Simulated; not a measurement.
# ErGaCo2, PBE: a self-consistent calculation at fixed positions

Program: an electronic-structure code (development build), plane waves with its own PAW datasets. The cell is a known structure type with other elements put in, then strained and with its atoms displaced. It was generated, and needn't be a real material.

## Input

Lengths are in Å, energies in eV and positions fractional. Keys for the starting density, mixing and convergence are left out.

```yaml
crystal:
  lattice:
    - [0.052686, 3.12796, 3.172295]
    - [3.077478, 0.1318, 3.093181]
    - [3.216472, 3.18784, -0.007194]
  atoms:
    - { symbol: Er, position: [0.492135, 0.466856, 0.499643] }
    - { symbol: Ga, position: [0.036076, 0.987391, 0.951769] }
    - { symbol: Co, position: [0.277061, 0.203815, 0.220877] }
    - { symbol: Co, position: [0.797046, 0.743277, 0.772631] }
kpoints:
  mp_grid: { grid: [5, 5, 5], shift: [0.5, 0.0, 0.5] }
magnetization:
  spin_polarized: true
scf:
  occupations: { method: fermi_dirac }
hamiltonian:
  pseudopotentials: { kind: paw }
  xc: pbe
basis:
  ecutwfc: 420
```

## Result

- Free energy: -26122.6934 eV per cell, -6530.6733 eV per atom (its zero depends on the PAW datasets)
- Energy extrapolated to zero smearing: -26122.6053 eV per cell
- Valence electrons: 69
- k-points at the start of the run: 63
- Spin: collinear
- Total spin moment of the cell: about 3.6 μB

Electrons near each atom are the smooth valence density's integral over a sphere (radii in Å: Er 1.40, Ga 1.40, Co 1.39). The spheres may overlap, only waves up to 11 Å⁻¹ are summed, and the values aren't ionic charges. The spin moments are the program's own, from other spheres that don't overlap.

| Atom | Electrons | Spin moment, μB |
|---|---|---|
| Er 1 | 20.35 | 2.68 |
| Ga 2 | 12.22 | -0.01 |
| Co 3 | 16.65 | 0.59 |
| Co 4 | 16.75 | 0.53 |

Long-wave Fourier components of the smooth valence density, as its integral over the cell times exp(-iG·r), in electrons:

| h k l | d, Å | Re | Im |
|---|---|---|---|
| 0 0 1 | 3.676 | -2.22 | 3.07 |
| 1 1 1 | 3.666 | -15.3 | -2.20 |
| 1 0 0 | 3.582 | -4.70 | -3.43 |
| 0 1 0 | 3.463 | -2.38 | -1.93 |
| 1 1 0 | 3.135 | -1.71 | 4.13 |
| 0 1 1 | 3.115 | -1.15 | 1.99 |
| 1 0 1 | 3.087 | -0.47 | 6.76 |
| 1 1 2 | 2.264 | 36.3 | 5.86 |
| 1 0 -1 | 2.242 | 38.1 | -8.51 |
| 2 1 1 | 2.227 | 36.6 | -2.35 |
| 1 2 1 | 2.179 | 35.2 | 8.90 |
| 0 1 -1 | 2.173 | 38.2 | 3.60 |
| 1 -1 0 | 2.128 | 36.1 | -11.7 |
| 0 1 2 | 1.922 | -12.1 | 0.55 |

This state isn't known to be the ground state. An open f shell has many self-consistent states, and a run often ends in a higher one.
